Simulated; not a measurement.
# Sn4La2Au2, a composed functional: a self-consistent calculation at fixed positions

Program: an electronic-structure code (development build), plane waves with its own PAW datasets. The cell is a known structure type with other elements put in, then strained and with its atoms displaced. It was generated, and needn't be a real material.

## Input

Lengths are in Å, energies in eV and positions fractional. Keys for the starting density, mixing and convergence are left out.

```yaml
crystal:
  lattice:
    - [4.41585, 0.066422, -0.055307]
    - [0.066422, 4.250201, 0.104316]
    - [-0.11887, 0.224201, 9.63596]
  atoms:
    - { symbol: Sn, position: [0.20472, 0.254395, 0.814916] }
    - { symbol: Sn, position: [0.785998, 0.754285, 0.218317] }
    - { symbol: La, position: [0.765955, 0.680537, 0.770432] }
    - { symbol: La, position: [0.313169, 0.230144, 0.229722] }
    - { symbol: Sn, position: [0.71772, 0.285336, 0.448579] }
    - { symbol: Sn, position: [0.224476, 0.749953, 0.501191] }
    - { symbol: Au, position: [0.743769, 0.206966, 0.030816] }
    - { symbol: Au, position: [0.23755, 0.761647, 0.994903] }
kpoints:
  mp_grid: { grid: [4, 4, 2], shift: [0.5, 0.5, 0.0] }
magnetization:
  spin_polarized: false
scf:
  occupations: { method: fermi_dirac }
  lower_state_search: "off"
hamiltonian:
  pseudopotentials: { kind: paw }
  xc: { exchange: r2scan, correlation: pbesol }
basis:
  ecutwfc: 500
```

## Result

- Free energy: -63096.2960 eV per cell, -7887.0370 eV per atom (its zero depends on the PAW datasets)
- Energy extrapolated to zero smearing: -63096.2419 eV per cell
- Valence electrons: 116
- k-points at the start of the run: 16
- Spin: not polarised

Electrons near each atom are the smooth valence density's integral over a sphere (radii in Å: Sn 1.40, La 1.40, Au 1.40). The spheres may overlap, only waves up to 11 Å⁻¹ are summed, and the values aren't ionic charges.

| Atom | Electrons |
|---|---|
| Sn 1 | 12.56 |
| Sn 2 | 12.53 |
| La 3 | 8.41 |
| La 4 | 8.58 |
| Sn 5 | 12.39 |
| Sn 6 | 12.26 |
| Au 7 | 18.12 |
| Au 8 | 18.07 |

Long-wave Fourier components of the smooth valence density, as its integral over the cell times exp(-iG·r), in electrons:

| h k l | d, Å | Re | Im |
|---|---|---|---|
| 0 0 1 | 9.625 | 20.5 | -7.79 |
| 0 0 2 | 4.813 | 18.1 | 5.35 |
| 1 0 0 | 4.413 | 3.57 | 0.46 |
| 0 1 0 | 4.245 | 0.81 | 0.08 |
| 1 0 -1 | 4.052 | -11.3 | -5.67 |
| 1 0 1 | 3.973 | 15.8 | 2.72 |
| 0 1 1 | 3.955 | 8.12 | -5.83 |
| 0 1 -1 | 3.817 | 4.71 | 1.65 |
| 1 0 -2 | 3.296 | -9.15 | -5.83 |
| 0 1 2 | 3.263 | 11.2 | -1.67 |
| 1 0 2 | 3.211 | 5.67 | -4.28 |
| 0 0 3 | 3.208 | -7.16 | -8.28 |
| 0 1 -2 | 3.110 | -3.63 | 4.66 |
| 1 1 0 | 3.109 | 16.1 | 4.68 |

This state isn't known to be the ground state.
